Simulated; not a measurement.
# Cl4Gd4C2, revPBE: a self-consistent calculation at fixed positions

Program: an electronic-structure code (development build), plane waves with its own PAW datasets. The cell matches entry 8103850 of the Crystallography Open Database, at 0.962 times its volume per atom.

## Input

Lengths are in Å, energies in eV and positions fractional. Keys for the starting density, mixing and convergence are left out.

```yaml
crystal:
  lattice:
    - [1.85724095, 3.21683233, 0.0]
    - [-1.85724095, 3.21683233, 9.33659254]
    - [3.71448191, 0.0, 9.33659254]
  atoms:
    - { symbol: Cl, position: [0.08285, 0.58385, 0.25045] }
    - { symbol: Cl, position: [0.58285, 0.08385, 0.75045] }
    - { symbol: Cl, position: [0.41715, 0.91615, 0.24955] }
    - { symbol: Cl, position: [0.91715, 0.41615, 0.74955] }
    - { symbol: Gd, position: [0.322625, 0.344075, 0.010675] }
    - { symbol: Gd, position: [0.822625, 0.844075, 0.510675] }
    - { symbol: Gd, position: [0.177375, 0.155925, 0.489325] }
    - { symbol: Gd, position: [0.677375, 0.655925, 0.989325] }
    - { symbol: C, position: [0.25, 0.75, 0.75] }
    - { symbol: C, position: [0.75, 0.25, 0.25] }
kpoints:
  mp_grid: { grid: [5, 3, 3], shift: [0.5, 0.5, 0.5] }
magnetization:
  spin_polarized: true
scf:
  occupations: { method: fermi_dirac }
hamiltonian:
  pseudopotentials: { kind: paw }
  xc: revpbe
basis:
  ecutwfc: 420
```

## Result

- Free energy: -42207.1237 eV per cell, -4220.7124 eV per atom (its zero depends on the PAW datasets)
- Energy extrapolated to zero smearing: -42207.1206 eV per cell
- Valence electrons: 108
- k-points at the start of the run: 23
- Spin: collinear
- Total spin moment of the cell: about 28.0 μB

Electrons near each atom are the smooth valence density's integral over a sphere (radii in Å: Cl 1.28, Gd 1.40, C 1.06). The spheres may overlap, only waves up to 11 Å⁻¹ are summed, and the values aren't ionic charges. The spin moments are the program's own, from other spheres that don't overlap.

| Atom | Electrons | Spin moment, μB |
|---|---|---|
| Cl 1 | 6.28 | -0.01 |
| Cl 2 | 6.28 | -0.01 |
| Cl 3 | 6.28 | -0.01 |
| Cl 4 | 6.28 | -0.01 |
| Gd 5 | 15.78 | 6.87 |
| Gd 6 | 15.78 | 6.87 |
| Gd 7 | 15.78 | 6.87 |
| Gd 8 | 15.78 | 6.87 |
| C 9 | 3.68 | -0.12 |
| C 10 | 3.68 | -0.12 |

Long-wave Fourier components of the smooth valence density, as its integral over the cell times exp(-iG·r), in electrons:

| h k l | d, Å | Re | Im |
|---|---|---|---|
| 0 1 1 | 9.337 | -35.5 | 0.00 |
| 0 2 2 | 4.668 | -17.1 | 0.00 |
| 0 1 -1 | 3.217 | -24.4 | 0.00 |
| 1 1 0 | 3.217 | -24.4 | 0.00 |
| 1 0 1 | 3.217 | -24.4 | 0.00 |
| 0 3 3 | 3.112 | 19.5 | 0.00 |
| 0 0 2 | 3.041 | 22.3 | 0.00 |
| 0 2 0 | 3.041 | -13.8 | 0.00 |
| 1 1 2 | 3.041 | -13.8 | 0.00 |
| 1 0 -1 | 3.041 | -13.8 | 0.00 |
| 1 2 1 | 3.041 | 22.3 | 0.00 |
| 1 -1 0 | 3.041 | 22.3 | 0.00 |
| 0 1 3 | 2.649 | -28.0 | 0.00 |
| 0 3 1 | 2.649 | 51.7 | 0.00 |

This state isn't known to be the ground state.
